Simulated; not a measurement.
# Au2Cs2I6, r2SCAN: a self-consistent calculation at fixed positions

Program: an electronic-structure code (development build), plane waves with its own PAW datasets. The cell is a slab in vacuum. It was generated, and needn't be a real material.

## Input

Lengths are in Å, energies in eV and positions fractional. Keys for the starting density, mixing and convergence are left out.

```yaml
crystal:
  lattice:
    - [7.822621, 0.0, 0.0]
    - [-0.267635, 11.713258, 0.0]
    - [0.0, 0.0, 20.01631734]
  atoms:
    - { symbol: Au, position: [0.612509, 0.358967, 0.55767231] }
    - { symbol: Au, position: [0.625869, 0.843556, 0.56751195] }
    - { symbol: Cs, position: [0.113334, 0.096702, 0.56021906] }
    - { symbol: Cs, position: [0.132514, 0.601979, 0.56772185] }
    - { symbol: I, position: [0.64196, 0.58191, 0.57534646] }
    - { symbol: I, position: [0.875397, 0.894488, 0.42465354] }
    - { symbol: I, position: [0.597993, 0.115277, 0.54441175] }
    - { symbol: I, position: [0.899599, 0.347068, 0.47650799] }
    - { symbol: I, position: [0.358544, 0.414512, 0.43436395] }
    - { symbol: I, position: [0.368906, 0.834511, 0.47919467] }
kpoints:
  mp_grid: { grid: [3, 2, 1], shift: [0.5, 0.0, 0.0] }
magnetization:
  spin_polarized: false
scf:
  occupations: { method: fermi_dirac, width: 0.0824 }
  lower_state_search: "off"
hamiltonian:
  pseudopotentials: { kind: paw }
  xc: r2scan
efield:
  axis: 3
  dipole_correction: true
  amplitude: -0.027
basis:
  ecutwfc: 500
```

## Result

- Free energy: -82870.4384 eV per cell, -8287.0438 eV per atom (its zero depends on the PAW datasets)
- Energy extrapolated to zero smearing: -82870.3544 eV per cell
- Valence electrons: 158
- k-points at the start of the run: 4
- Spin: not polarised

Electrons near each atom are the smooth valence density's integral over a sphere (radii in Å: Au 1.40, Cs 1.40, I 1.40). The spheres may overlap, only waves up to 11 Å⁻¹ are summed, and the values aren't ionic charges.

| Atom | Electrons |
|---|---|
| Au 1 | 17.72 |
| Au 2 | 17.64 |
| Cs 3 | 6.67 |
| Cs 4 | 6.68 |
| I 5 | 15.10 |
| I 6 | 14.98 |
| I 7 | 15.02 |
| I 8 | 15.01 |
| I 9 | 14.98 |
| I 10 | 15.04 |

Long-wave Fourier components of the smooth valence density, as the integral over the cell of the density times exp(-iG·r), in electrons:

| h k l | d, Å | Re | Im |
|---|---|---|---|
| 0 0 1 | 20.016 | -145 | 14.1 |
| 0 1 0 | 11.713 | -5.53 | 0.90 |
| 0 1 1 | 10.110 | 3.53 | -2.75 |
| 0 1 -1 | 10.110 | 5.68 | 3.69 |
| 0 0 2 | 10.008 | 111 | -24.6 |
| 1 0 0 | 7.821 | -34.7 | 31.7 |
| 0 1 2 | 7.609 | -0.78 | 0.84 |
| 0 1 -2 | 7.609 | -3.56 | -8.72 |
| 1 0 1 | 7.284 | 18.9 | -43.8 |
| 1 0 -1 | 7.284 | 45.2 | -13.1 |
| 0 0 3 | 6.672 | -65.1 | 29.0 |
| 1 -1 0 | 6.574 | 2.34 | 8.17 |
| 1 1 0 | 6.437 | 8.74 | 0.18 |
| 1 -1 1 | 6.246 | 7.17 | -12.9 |

This state isn't known to be the ground state.
